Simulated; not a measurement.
# Li8Cl7, r2SCAN: a self-consistent calculation at fixed positions

Program: an electronic-structure code (development build), plane waves with its own PAW datasets. The cell is a crystal's, with a point defect. It was generated, and needn't be a real material.

## Input

Lengths are in Å, energies in eV and positions fractional. Keys for the starting density, mixing and convergence are left out.

```yaml
crystal:
  lattice:
    - [0.0, 5.21218182, 5.21218182]
    - [5.21218182, 0.0, 5.21218182]
    - [5.21218182, 5.21218182, 0.0]
  atoms:
    - { symbol: Li, position: [0.0, 0.0, 0.0] }
    - { symbol: Li, position: [0.001578555, 0.001578555, 0.498421445], spin: 0.1667 }
    - { symbol: Li, position: [0.001578555, 0.498421445, 0.001578555], spin: 0.1667 }
    - { symbol: Li, position: [0.001578555, 0.498421445, 0.498421445], spin: 0.1667 }
    - { symbol: Li, position: [0.498421445, 0.001578555, 0.001578555], spin: 0.1667 }
    - { symbol: Li, position: [0.498421445, 0.001578555, 0.498421445], spin: 0.1667 }
    - { symbol: Li, position: [0.498421445, 0.498421445, 0.001578555], spin: 0.1667 }
    - { symbol: Li, position: [0.5, 0.5, 0.5] }
    - { symbol: Cl, position: [0.25, 0.25, 0.25] }
    - { symbol: Cl, position: [0.25, 0.25, 0.75] }
    - { symbol: Cl, position: [0.25, 0.75, 0.25] }
    - { symbol: Cl, position: [0.25, 0.75, 0.75] }
    - { symbol: Cl, position: [0.75, 0.25, 0.25] }
    - { symbol: Cl, position: [0.75, 0.25, 0.75] }
    - { symbol: Cl, position: [0.75, 0.75, 0.25] }
kpoints:
  mp_grid: { grid: [3, 3, 3], shift: [0.0, 0.0, 0.0] }
magnetization:
  spin_polarized: true
scf:
  occupations: { method: gaussian, width: 0.095 }
hamiltonian:
  pseudopotentials: { kind: paw }
  xc: r2scan
basis:
  ecutwfc: 500
```

## Result

- Free energy: -9253.6650 eV per cell, -616.9110 eV per atom (its zero depends on the PAW datasets)
- Energy extrapolated to zero smearing: -9253.6637 eV per cell
- Valence electrons: 73
- k-points at the start of the run: 4
- Spin: collinear
- Total spin moment of the cell: about -1.0 μB

Electrons near each atom are the smooth valence density's integral over a sphere (radii in Å: Li 1.40, Cl 1.28). The spheres may overlap, only waves up to 11 Å⁻¹ are summed, and the values aren't ionic charges. The spin moments are the program's own, from other spheres that don't overlap.

| Atom | Electrons | Spin moment, μB |
|---|---|---|
| Li 1 | 2.57 | 0.00 |
| Li 2 | 2.52 | -0.02 |
| Li 3 | 2.52 | -0.02 |
| Li 4 | 2.52 | -0.02 |
| Li 5 | 2.52 | -0.02 |
| Li 6 | 2.52 | -0.02 |
| Li 7 | 2.52 | -0.02 |
| Li 8 | 2.57 | 0.00 |
| Cl 9 | 6.28 | 0.00 |
| Cl 10 | 6.27 | -0.02 |
| Cl 11 | 6.27 | -0.02 |
| Cl 12 | 6.27 | -0.02 |
| Cl 13 | 6.27 | -0.02 |
| Cl 14 | 6.27 | -0.02 |
| Cl 15 | 6.27 | -0.02 |

Long-wave Fourier components of the smooth valence density, as its integral over the cell times exp(-iG·r), in electrons:

| h k l | d, Å | Re | Im |
|---|---|---|---|
| 0 0 1 | 6.019 | 0.00 | -6.01 |
| 0 1 0 | 6.019 | 0.00 | -6.01 |
| 1 0 0 | 6.019 | 0.00 | -6.01 |
| 1 1 1 | 6.019 | 0.00 | 6.01 |
| 0 1 1 | 5.212 | 5.55 | 0.00 |
| 1 0 1 | 5.212 | 5.55 | 0.00 |
| 1 1 0 | 5.212 | 5.55 | 0.00 |
| 0 1 -1 | 3.686 | -4.40 | 0.00 |
| 1 0 -1 | 3.686 | -4.40 | 0.00 |
| 1 1 2 | 3.686 | -4.40 | 0.00 |
| 1 2 1 | 3.686 | -4.40 | 0.00 |
| 1 -1 0 | 3.686 | -4.40 | 0.00 |
| 2 1 1 | 3.686 | -4.40 | 0.00 |
| 0 1 2 | 3.143 | 0.00 | 3.66 |

This state isn't known to be the ground state.
